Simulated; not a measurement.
# Ir6Sn6, r2SCAN: a self-consistent calculation at fixed positions

Program: an electronic-structure code (development build), plane waves with its own PAW datasets. The cell is a known structure type with other elements put in, at an estimated volume. It was generated, and needn't be a real material.

## Input

Lengths are in Å, energies in eV and positions fractional. Keys for the starting density, mixing and convergence are left out.

```yaml
crystal:
  lattice:
    - [5.93167613, 3.42466783, 0.0]
    - [5.93167613, -3.42466783, 0.0]
    - [0.0, 0.0, -5.50071049]
  atoms:
    - { symbol: Ir, position: [0.0029, 0.9971, 0.0011] }
    - { symbol: Ir, position: [0.9971, 0.0029, 0.5011] }
    - { symbol: Ir, position: [0.3263, 0.3403, 0.9994] }
    - { symbol: Ir, position: [0.6737, 0.6597, 0.4994] }
    - { symbol: Ir, position: [0.6597, 0.6737, 0.9994] }
    - { symbol: Ir, position: [0.3403, 0.3263, 0.4994] }
    - { symbol: Sn, position: [0.3333, 0.6667, 0.2581] }
    - { symbol: Sn, position: [0.6667, 0.3333, 0.7581] }
    - { symbol: Sn, position: [0.6666, 0.0, 0.2459] }
    - { symbol: Sn, position: [0.3334, 0.0, 0.7459] }
    - { symbol: Sn, position: [0.0, 0.3334, 0.2459] }
    - { symbol: Sn, position: [0.0, 0.6666, 0.7459] }
kpoints:
  mp_grid: { grid: [3, 3, 3], shift: [0.0, 0.0, 0.0] }
magnetization:
  spin_polarized: false
scf:
  occupations: { method: fermi_dirac }
  lower_state_search: "off"
hamiltonian:
  pseudopotentials: { kind: paw }
  xc: r2scan
basis:
  ecutwfc: 500
```

## Result

- Free energy: -107927.0262 eV per cell, -8993.9188 eV per atom (its zero depends on the PAW datasets)
- Energy extrapolated to zero smearing: -107926.9397 eV per cell
- Valence electrons: 186
- k-points at the start of the run: 8
- Spin: not polarised

Electrons near each atom are the smooth valence density's integral over a sphere (radii in Å: Ir 1.40, Sn 1.40). The spheres may overlap, only waves up to 11 Å⁻¹ are summed, and the values aren't ionic charges.

| Atom | Electrons |
|---|---|
| Ir 1 | 16.27 |
| Ir 2 | 16.27 |
| Ir 3 | 16.27 |
| Ir 4 | 16.27 |
| Ir 5 | 16.27 |
| Ir 6 | 16.27 |
| Sn 7 | 12.51 |
| Sn 8 | 12.51 |
| Sn 9 | 12.51 |
| Sn 10 | 12.51 |
| Sn 11 | 12.51 |
| Sn 12 | 12.51 |

Long-wave Fourier components of the smooth valence density, as the integral over the cell of the density times exp(-iG·r), in electrons:

| h k l | d, Å | Re | Im |
|---|---|---|---|
| 0 1 0 | 5.932 | 0.03 | 0.00 |
| 1 0 0 | 5.932 | 0.03 | 0.00 |
| 1 1 0 | 5.932 | -0.04 | 0.00 |
| 0 1 1 | 4.033 | -0.01 | 0.24 |
| 0 1 -1 | 4.033 | 0.01 | 0.24 |
| 1 0 1 | 4.033 | 0.01 | -0.24 |
| 1 0 -1 | 4.033 | -0.01 | -0.24 |
| 1 -1 0 | 3.425 | 40.2 | 0.00 |
| 2 1 0 | 3.425 | 40.4 | 0.00 |
| 1 2 0 | 3.425 | 40.4 | 0.00 |
| 0 2 0 | 2.966 | 0.06 | 0.00 |
| 2 0 0 | 2.966 | 0.06 | 0.00 |
| 2 2 0 | 2.966 | 0.05 | 0.00 |
| 1 -1 1 | 2.907 | 41.0 | 2.76 |

This state isn't known to be the ground state.
